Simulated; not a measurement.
# BaSnAg2Se4, PBE: a self-consistent calculation at fixed positions

Program: an electronic-structure code (development build), plane waves with its own PAW datasets. The cell is strained, with displaced atoms. It was generated, and needn't be a real material.

## Input

Lengths are in Å, energies in eV and positions fractional. Keys for the starting density, mixing and convergence are left out.

```yaml
crystal:
  lattice:
    - [-3.628109, 3.836761, 4.271416]
    - [3.624794, -3.855848, 4.285754]
    - [3.667909, 3.893609, -4.288584]
  atoms:
    - { symbol: Ba, position: [0.988077, 0.01682, 0.029612] }
    - { symbol: Sn, position: [0.490601, 0.449783, 0.998844] }
    - { symbol: Ag, position: [0.652422, 0.187876, 0.407449] }
    - { symbol: Ag, position: [0.317381, 0.811349, 0.48067] }
    - { symbol: Se, position: [0.487979, 0.519733, 0.346878] }
    - { symbol: Se, position: [0.184483, 0.163487, 0.615978] }
    - { symbol: Se, position: [0.486355, 0.861325, 0.946619] }
    - { symbol: Se, position: [0.900735, 0.500466, 0.01405] }
kpoints:
  mp_grid: { grid: [3, 3, 4], shift: [0.5, 0.0, 0.0] }
magnetization:
  spin_polarized: false
scf:
  occupations: { method: fermi_dirac }
  lower_state_search: "off"
hamiltonian:
  pseudopotentials: { kind: paw }
  xc: pbe
basis:
  ecutwfc: 420
```

## Result

- Free energy: -49034.6642 eV per cell, -6129.3330 eV per atom (its zero depends on the PAW datasets)
- Energy extrapolated to zero smearing: -49034.6630 eV per cell
- Valence electrons: 126
- k-points at the start of the run: 19
- Spin: not polarised

Electrons near each atom are the smooth valence density's integral over a sphere (radii in Å: Ba 1.40, Sn 1.40, Ag 1.40, Se 1.40). The spheres may overlap, only waves up to 11 Å⁻¹ are summed, and the values aren't ionic charges.

| Atom | Electrons |
|---|---|
| Ba 1 | 7.32 |
| Sn 2 | 12.58 |
| Ag 3 | 17.89 |
| Ag 4 | 18.02 |
| Se 5 | 15.31 |
| Se 6 | 15.23 |
| Se 7 | 14.98 |
| Se 8 | 14.93 |

Long-wave Fourier components of the smooth valence density, as its integral over the cell times exp(-iG·r), in electrons:

| h k l | d, Å | Re | Im |
|---|---|---|---|
| 0 1 -1 | 5.749 | -18.0 | -3.44 |
| 1 0 0 | 5.723 | -32.3 | -8.73 |
| 1 0 -1 | 5.552 | -2.64 | 6.52 |
| 0 1 0 | 5.548 | -3.25 | -3.73 |
| 0 0 1 | 5.332 | -3.42 | -11.0 |
| 1 -1 0 | 5.277 | -8.76 | -2.05 |
| 1 1 -1 | 4.279 | -37.1 | 18.4 |
| 1 -1 1 | 3.865 | 3.87 | 6.45 |
| 1 -1 -1 | 3.646 | 7.30 | -3.43 |
| 1 1 -2 | 3.343 | 16.9 | -39.6 |
| 1 1 0 | 3.331 | 17.4 | -21.6 |
| 0 2 -1 | 3.328 | 39.4 | 31.7 |
| 2 0 -1 | 3.320 | 37.2 | 28.7 |
| 0 1 -2 | 3.188 | 9.72 | 14.9 |

This state isn't known to be the ground state.
